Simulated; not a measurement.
# CoCa15S16, PBE: a self-consistent calculation at fixed positions

Program: an electronic-structure code (development build), plane waves with its own PAW datasets. The cell is a crystal's, with a point defect. It was generated, and needn't be a real material.

## Input

Lengths are in Å, energies in eV and positions fractional. Keys for the starting density, mixing and convergence are left out.

```yaml
crystal:
  lattice:
    - [-5.77486923, 5.77486923, 5.77486923]
    - [5.77486923, -5.77486923, 5.77486923]
    - [5.77486923, 5.77486923, -5.77486923]
  atoms:
    - { symbol: Co, position: [0.0, 0.0, 0.0], spin: 4.0 }
    - { symbol: Ca, position: [0.0, 0.25, 0.75] }
    - { symbol: Ca, position: [0.0, 0.5, 0.5] }
    - { symbol: Ca, position: [0.0, 0.75, 0.25] }
    - { symbol: Ca, position: [0.25, 0.0, 0.75] }
    - { symbol: Ca, position: [0.25, 0.25, 0.5] }
    - { symbol: Ca, position: [0.25, 0.5, 0.25] }
    - { symbol: Ca, position: [0.25, 0.75, 0.0] }
    - { symbol: Ca, position: [0.5, 0.0, 0.5] }
    - { symbol: Ca, position: [0.5, 0.25, 0.25] }
    - { symbol: Ca, position: [0.5, 0.5, 0.0] }
    - { symbol: Ca, position: [0.5, 0.75, 0.75] }
    - { symbol: Ca, position: [0.75, 0.0, 0.25] }
    - { symbol: Ca, position: [0.75, 0.25, 0.0] }
    - { symbol: Ca, position: [0.75, 0.5, 0.75] }
    - { symbol: Ca, position: [0.75, 0.75, 0.5] }
    - { symbol: S, position: [0.5, 0.5, 0.5] }
    - { symbol: S, position: [0.5, 0.75, 0.25] }
    - { symbol: S, position: [0.5, 0.0, 0.0] }
    - { symbol: S, position: [0.5, 0.25, 0.75] }
    - { symbol: S, position: [0.75, 0.5, 0.25] }
    - { symbol: S, position: [0.75, 0.75, 0.0] }
    - { symbol: S, position: [0.75, 0.0, 0.75] }
    - { symbol: S, position: [0.75, 0.25, 0.5] }
    - { symbol: S, position: [0.0, 0.5, 0.0] }
    - { symbol: S, position: [0.0, 0.75, 0.75] }
    - { symbol: S, position: [0.0, 0.0, 0.5] }
    - { symbol: S, position: [0.0, 0.25, 0.25] }
    - { symbol: S, position: [0.25, 0.5, 0.75] }
    - { symbol: S, position: [0.25, 0.75, 0.5] }
    - { symbol: S, position: [0.25, 0.0, 0.25] }
    - { symbol: S, position: [0.25, 0.25, 0.0] }
kpoints:
  mp_grid: { grid: [3, 3, 3], shift: [0.0, 0.0, 0.0] }
magnetization:
  spin_polarized: true
scf:
  occupations: { method: fermi_dirac, width: 0.0588 }
hamiltonian:
  pseudopotentials: { kind: paw }
  xc: pbe
basis:
  ecutwfc: 420
total_charge: 1
```

## Result

- Free energy: -46880.8060 eV per cell, -1465.0252 eV per atom (its zero depends on the PAW datasets)
- Energy extrapolated to zero smearing: -46880.7460 eV per cell
- Valence electrons: 262
- k-points at the start of the run: 14 (the crystal's symmetry wasn't imposed)
- Spin: collinear

Electrons near each atom are the smooth valence density's integral over a sphere (radii in Å: Co 1.39, Ca 1.40, S 1.32). The spheres may overlap, only waves up to 11 Å⁻¹ are summed, and the values aren't ionic charges. The spin moments are the program's own, from other spheres that don't overlap.

| Atom | Electrons | Spin moment, μB |
|---|---|---|
| Co 1 | 15.57 | 2.58 |
| Ca 2 | 8.40 | 0.00 |
| Ca 3 | 8.41 | 0.01 |
| Ca 4 | 8.40 | 0.00 |
| Ca 5 | 8.40 | 0.00 |
| Ca 6 | 8.40 | 0.00 |
| Ca 7 | 8.40 | 0.00 |
| Ca 8 | 8.40 | 0.00 |
| Ca 9 | 8.41 | 0.01 |
| Ca 10 | 8.40 | 0.00 |
| Ca 11 | 8.41 | 0.01 |
| Ca 12 | 8.40 | 0.00 |
| Ca 13 | 8.40 | 0.00 |
| Ca 14 | 8.40 | 0.00 |
| Ca 15 | 8.40 | 0.00 |
| Ca 16 | 8.40 | 0.00 |
| S 17 | 5.35 | 0.01 |
| S 18 | 5.35 | 0.01 |
| S 19 | 5.35 | 0.01 |
| S 20 | 5.35 | 0.01 |
| S 21 | 5.35 | 0.01 |
| S 22 | 5.29 | 0.08 |
| S 23 | 5.29 | 0.08 |
| S 24 | 5.35 | 0.01 |
| S 25 | 5.35 | 0.00 |
| S 26 | 5.29 | 0.08 |
| S 27 | 5.35 | 0.01 |
| S 28 | 5.29 | 0.08 |
| S 29 | 5.35 | 0.01 |
| S 30 | 5.35 | 0.01 |
| S 31 | 5.29 | 0.08 |
| S 32 | 5.29 | 0.08 |

Long-wave Fourier components of the smooth valence density, as its integral over the cell times exp(-iG·r), in electrons:

| h k l | d, Å | Re | Im |
|---|---|---|---|
| 1 0 0 | 8.167 | 7.12 | 0.00 |
| 0 0 1 | 8.167 | 7.12 | 0.00 |
| 0 1 0 | 8.167 | 7.12 | 0.00 |
| 0 1 -1 | 8.167 | 7.12 | 0.00 |
| 1 0 -1 | 8.167 | 7.12 | 0.00 |
| 1 -1 0 | 8.167 | 7.12 | 0.00 |
| 1 1 -1 | 5.775 | 7.08 | 0.00 |
| 1 -1 1 | 5.775 | 7.08 | 0.00 |
| 1 -1 -1 | 5.775 | 7.08 | 0.00 |
| 1 0 1 | 4.715 | 7.20 | 0.00 |
| 1 1 0 | 4.715 | 7.20 | 0.00 |
| 1 1 -2 | 4.715 | 7.20 | 0.00 |
| 0 1 1 | 4.715 | 7.20 | 0.00 |
| 0 1 -2 | 4.715 | 7.20 | 0.00 |

This state isn't known to be the ground state.
